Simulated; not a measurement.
# SnMnPd2, a composed functional: a self-consistent calculation at fixed positions

Program: an electronic-structure code (development build), plane waves with its own PAW datasets. The cell is disordered. It was generated, and needn't be a real material.

## Input

Lengths are in Å, energies in eV and positions fractional. Keys for the starting density, mixing and convergence are left out.

```yaml
crystal:
  lattice:
    - [3.790117, 0.427347, 0.772007]
    - [-0.192836, 4.61067, -0.845309]
    - [-0.447349, 0.106049, 3.657509]
  atoms:
    - { symbol: Sn, position: [0.751535, 0.927408, 0.520432] }
    - { symbol: Mn, position: [0.293519, 0.855605, 0.04666] }
    - { symbol: Pd, position: [0.327856, 0.395209, 0.51278] }
    - { symbol: Pd, position: [0.843704, 0.460126, 0.046845] }
kpoints:
  mp_grid: { grid: [5, 4, 5], shift: [0.0, 0.0, 0.0] }
magnetization:
  spin_polarized: false
scf:
  occupations: { method: fermi_dirac, width: 0.0953 }
  lower_state_search: "off"
hamiltonian:
  pseudopotentials: { kind: paw }
  xc: { exchange: { b88: 0.64, rpw86: 0.36 }, correlation: pbesol }
basis:
  ecutwfc: 420
```

## Result

- Free energy: -23997.4654 eV per cell, -5999.3664 eV per atom (its zero depends on the PAW datasets)
- Energy extrapolated to zero smearing: -23997.3609 eV per cell
- Valence electrons: 65
- k-points at the start of the run: 51
- Spin: not polarised

Electrons near each atom are the smooth valence density's integral over a sphere (radii in Å: Sn 1.40, Mn 1.40, Pd 1.40). The spheres may overlap, only waves up to 11 Å⁻¹ are summed, and the values aren't ionic charges.

| Atom | Electrons |
|---|---|
| Sn 1 | 12.46 |
| Mn 2 | 14.51 |
| Pd 3 | 17.38 |
| Pd 4 | 17.43 |

Long-wave Fourier components of the smooth valence density, as its integral over the cell times exp(-iG·r), in electrons:

| h k l | d, Å | Re | Im |
|---|---|---|---|
| 0 1 0 | 4.637 | -8.63 | 1.99 |
| 1 0 0 | 3.875 | -1.97 | -2.34 |
| 0 0 1 | 3.633 | 1.18 | -4.95 |
| 0 1 -1 | 3.092 | -4.54 | 7.17 |
| 1 1 0 | 3.041 | -3.28 | -0.53 |
| 1 -1 0 | 2.910 | -3.97 | 0.27 |
| 1 0 1 | 2.774 | 7.94 | 0.23 |
| 0 1 1 | 2.673 | -0.76 | 9.44 |
| 1 0 -1 | 2.542 | 7.88 | 2.67 |
| 1 -1 1 | 2.471 | -30.8 | -13.8 |
| 1 1 -1 | 2.366 | 12.3 | -28.8 |
| 0 2 0 | 2.318 | 12.0 | 26.4 |
| 1 1 1 | 2.299 | 0.27 | -30.1 |
| 1 -1 -1 | 2.113 | -19.1 | -20.9 |

This state isn't known to be the ground state.
